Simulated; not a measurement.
# Hf2SO2, HSE06: a self-consistent calculation at fixed positions

Program: an electronic-structure code (development build), plane waves with its own PAW datasets. The cell is a known structure type with other elements put in, then strained and with its atoms displaced. It was generated, and needn't be a real material.

## Input

Lengths are in Å, energies in eV and positions fractional. Keys for the starting density, mixing and convergence are left out.

```yaml
crystal:
  lattice:
    - [1.826497, 3.210454, 0.026134]
    - [-1.830891, 3.212991, 0.039531]
    - [-0.023161, 0.065542, 6.400485]
  atoms:
    - { symbol: Hf, position: [0.267135, 0.393936, 0.313696] }
    - { symbol: Hf, position: [0.640306, 0.63943, 0.718177] }
    - { symbol: S, position: [0.988606, 0.015289, 0.001159] }
    - { symbol: O, position: [0.388089, 0.286103, 0.65859] }
    - { symbol: O, position: [0.645339, 0.656391, 0.332585] }
kpoints:
  mp_grid: { grid: [3, 3, 2], shift: [0, 0, 0] }
magnetization:
  spin_polarized: false
scf:
  occupations: { method: fermi_dirac }
hamiltonian:
  pseudopotentials: { kind: paw }
  xc: hse06
basis:
  ecutwfc: 420
```

## Result

The hybrid ran on the mesh above. Its free energy and density were then corrected to a 6×6×3 mesh, by adding the change that a PBE run showed between the two meshes.

- Free energy: -33486.5091 eV per cell, -6697.3018 eV per atom (its zero depends on the PAW datasets)
- Valence electrons: 70
- k-points at the start of the run: 10
- Spin: not polarised

Electrons near each atom are the smooth valence density's integral over a sphere (radii in Å: Hf 1.40, S 1.32, O 0.95). The spheres may overlap, only waves up to 11 Å⁻¹ are summed, and the values aren't ionic charges.

| Atom | Electrons |
|---|---|
| Hf 1 | 24.06 |
| Hf 2 | 24.01 |
| S 3 | 5.45 |
| O 4 | 5.85 |
| O 5 | 5.83 |

Long-wave Fourier components of the smooth valence density, as its integral over the cell times exp(-iG·r), in electrons:

| h k l | d, Å | Re | Im |
|---|---|---|---|
| 0 0 1 | 6.399 | -14.6 | 1.20 |
| 1 1 0 | 3.211 | -13.5 | -2.81 |
| 0 0 2 | 3.200 | -30.4 | 5.63 |
| 0 1 0 | 3.180 | -26.2 | 1.80 |
| 1 0 0 | 3.176 | -16.7 | -3.16 |
| 1 1 1 | 2.894 | 30.8 | 2.29 |
| 0 1 1 | 2.866 | -4.03 | 4.62 |
| 1 0 1 | 2.849 | -14.3 | -5.32 |
| 1 1 -1 | 2.847 | -14.1 | -7.07 |
| 1 0 -1 | 2.841 | 30.8 | 13.2 |
| 0 1 -1 | 2.829 | 26.5 | -1.18 |
| 1 1 2 | 2.290 | 2.23 | 1.00 |
| 0 1 2 | 2.274 | 23.3 | -9.50 |
| 1 0 2 | 2.259 | 22.3 | 2.27 |

This state isn't known to be the ground state.
